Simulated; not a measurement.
# OPa, r2SCAN: a self-consistent calculation at fixed positions

Program: an electronic-structure code (development build), plane waves with its own PAW datasets. The cell is a crystal's, with a point defect. It was generated, and needn't be a real material.

## Input

Lengths are in Å, energies in eV and positions fractional. Keys for the starting density, mixing and convergence are left out.

```yaml
crystal:
  lattice:
    - [-0.02119, 2.627694, 2.592249]
    - [2.583942, 0.002203, 2.568856]
    - [2.575816, 2.596175, 0.010329]
  atoms:
    - { symbol: O, position: [0.78631, 0.770536, 0.720129] }
    - { symbol: Pa, position: [0.980468, 0.968417, 0.031041] }
kpoints:
  mp_grid: { grid: [6, 6, 6], shift: [0.5, 0.0, 0.5] }
magnetization:
  spin_polarized: false
scf:
  occupations: { method: fermi_dirac, width: 0.0131 }
  lower_state_search: "off"
hamiltonian:
  pseudopotentials: { kind: paw }
  xc: r2scan
basis:
  ecutwfc: 500
```

## Result

- Free energy: -14228.0997 eV per cell, -7114.0498 eV per atom (its zero depends on the PAW datasets)
- Energy extrapolated to zero smearing: -14228.0986 eV per cell
- Valence electrons: 19
- k-points at the start of the run: 108
- Spin: not polarised

Electrons near each atom are the smooth valence density's integral over a sphere (radii in Å: O 0.95, Pa 1.40). The spheres may overlap, only waves up to 11 Å⁻¹ are summed, and the values aren't ionic charges.

| Atom | Electrons |
|---|---|
| O 1 | 5.94 |
| Pa 2 | 9.97 |

Long-wave Fourier components of the smooth valence density, as the integral over the cell of the density times exp(-iG·r), in electrons:

| h k l | d, Å | Re | Im |
|---|---|---|---|
| 1 0 0 | 3.022 | 5.76 | 4.85 |
| 1 1 1 | 2.990 | 3.85 | -3.66 |
| 0 1 0 | 2.986 | 5.18 | 5.23 |
| 0 0 1 | 2.974 | 3.66 | 3.32 |
| 1 0 1 | 2.611 | -0.57 | -0.09 |
| 0 1 1 | 2.590 | -0.60 | -0.23 |
| 1 1 0 | 2.575 | -0.55 | 2.50 |
| 1 -1 0 | 1.849 | 4.04 | -0.38 |
| 2 1 1 | 1.845 | 3.75 | -0.79 |
| 1 0 -1 | 1.831 | 3.61 | -0.76 |
| 1 1 2 | 1.829 | 3.84 | -0.02 |
| 1 2 1 | 1.822 | 3.68 | -0.45 |
| 0 1 -1 | 1.821 | 3.64 | -0.43 |
| 2 0 1 | 1.582 | -0.17 | -1.95 |

This state isn't known to be the ground state.
